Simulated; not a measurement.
# MnGaCo2, a composed functional: a self-consistent calculation at fixed positions

Program: an electronic-structure code (development build), plane waves with its own PAW datasets. The cell is a known structure type with other elements put in, at an estimated volume. It was generated, and needn't be a real material.

## Input

Lengths are in Å, energies in eV and positions fractional. Keys for the starting density, mixing and convergence are left out.

```yaml
crystal:
  lattice:
    - [0.0, 2.902797, 2.902797]
    - [2.902797, 0.0, 2.902797]
    - [2.902797, 2.902797, 0.0]
  atoms:
    - { symbol: Mn, position: [0.5, 0.5, 0.5] }
    - { symbol: Ga, position: [0.0, 0.0, 0.0] }
    - { symbol: Co, position: [0.25, 0.25, 0.25] }
    - { symbol: Co, position: [0.75, 0.75, 0.75] }
kpoints:
  mp_grid: { grid: [5, 5, 5], shift: [0.0, 0.0, 0.0] }
magnetization:
  spin_polarized: false
scf:
  occupations: { method: fermi_dirac }
  lower_state_search: "off"
hamiltonian:
  pseudopotentials: { kind: paw }
  xc: { exchange: rpw86, correlation: pbe }
basis:
  ecutwfc: 420
```

## Result

- Free energy: -18040.8313 eV per cell, -4510.2078 eV per atom (its zero depends on the PAW datasets)
- Energy extrapolated to zero smearing: -18040.6330 eV per cell
- Valence electrons: 62
- k-points at the start of the run: 10
- Spin: not polarised

Electrons near each atom are the smooth valence density's integral over a sphere (radii in Å: Mn 1.40, Ga 1.40, Co 1.39). The spheres may overlap, only waves up to 11 Å⁻¹ are summed, and the values aren't ionic charges.

| Atom | Electrons |
|---|---|
| Mn 1 | 14.56 |
| Ga 2 | 12.31 |
| Co 3 | 16.72 |
| Co 4 | 16.72 |

Long-wave Fourier components of the smooth valence density, as its integral over the cell times exp(-iG·r), in electrons:

| h k l | d, Å | Re | Im |
|---|---|---|---|
| 0 0 1 | 3.352 | -1.47 | 0.00 |
| 0 1 0 | 3.352 | -1.47 | 0.00 |
| 1 0 0 | 3.352 | -1.47 | 0.00 |
| 1 1 1 | 3.352 | -1.47 | 0.00 |
| 0 1 1 | 2.903 | -5.70 | 0.00 |
| 1 0 1 | 2.903 | -5.70 | 0.00 |
| 1 1 0 | 2.903 | -5.70 | 0.00 |
| 0 1 -1 | 2.053 | 34.2 | 0.00 |
| 1 0 -1 | 2.053 | 34.2 | 0.00 |
| 1 1 2 | 2.053 | 34.2 | 0.00 |
| 1 2 1 | 2.053 | 34.2 | 0.00 |
| 1 -1 0 | 2.053 | 34.2 | 0.00 |
| 2 1 1 | 2.053 | 34.2 | 0.00 |
| 0 1 2 | 1.750 | -0.21 | 0.00 |

This state isn't known to be the ground state.
